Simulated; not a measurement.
# Sb2Nb2, a composed functional: a self-consistent calculation at fixed positions

Program: an electronic-structure code (development build), plane waves with its own PAW datasets. The cell is a known structure type with other elements put in, at an estimated volume. It was generated, and needn't be a real material.

## Input

Lengths are in Å, energies in eV and positions fractional. Keys for the starting density, mixing and convergence are left out.

```yaml
crystal:
  lattice:
    - [5.32071058, 0.0, 0.0]
    - [0.0, 4.99002925, 0.0]
    - [0.0, 0.0, 2.85317534]
  atoms:
    - { symbol: Sb, position: [0.0, 0.5, 0.165] }
    - { symbol: Sb, position: [0.5, 0.0, 0.835] }
    - { symbol: Nb, position: [0.0, 0.0, 0.0] }
    - { symbol: Nb, position: [0.5, 0.5, 0.0] }
kpoints:
  mp_grid: { grid: [4, 4, 6], shift: [0.0, 0.5, 0.0] }
magnetization:
  spin_polarized: false
scf:
  occupations: { method: fermi_dirac }
  lower_state_search: "off"
hamiltonian:
  pseudopotentials: { kind: paw }
  xc: { exchange: { pbe: 0.33, b88: 0.67 }, correlation: pbe }
basis:
  ecutwfc: 420
```

## Result

- Free energy: -22117.7406 eV per cell, -5529.4352 eV per atom (its zero depends on the PAW datasets)
- Energy extrapolated to zero smearing: -22117.6814 eV per cell
- Valence electrons: 56
- k-points at the start of the run: 24
- Spin: not polarised

Electrons near each atom are the smooth valence density's integral over a sphere (radii in Å: Sb 1.40, Nb 1.40). The spheres may overlap, only waves up to 11 Å⁻¹ are summed, and the values aren't ionic charges.

| Atom | Electrons |
|---|---|
| Sb 1 | 13.64 |
| Sb 2 | 13.64 |
| Nb 3 | 11.70 |
| Nb 4 | 11.70 |

Long-wave Fourier components of the smooth valence density, as its integral over the cell times exp(-iG·r), in electrons:

| h k l | d, Å | Re | Im |
|---|---|---|---|
| 1 1 0 | 3.640 | -3.98 | 0.00 |
| 1 -1 0 | 3.640 | -3.98 | 0.00 |
| 0 0 1 | 2.853 | 21.6 | 0.00 |
| 2 0 0 | 2.660 | 27.8 | 0.00 |
| 1 0 1 | 2.514 | 0.00 | -13.1 |
| 1 0 -1 | 2.514 | 0.00 | 13.1 |
| 0 2 0 | 2.495 | 25.5 | 0.00 |
| 0 1 1 | 2.477 | 0.00 | 12.9 |
| 0 1 -1 | 2.477 | 0.00 | -12.9 |
| 1 1 1 | 2.245 | 2.22 | 0.00 |
| 1 1 -1 | 2.245 | 2.22 | 0.00 |
| 1 -1 1 | 2.245 | 2.22 | 0.00 |
| 1 -1 -1 | 2.245 | 2.22 | 0.00 |
| 2 0 1 | 1.946 | 12.8 | 0.00 |

This state isn't known to be the ground state.
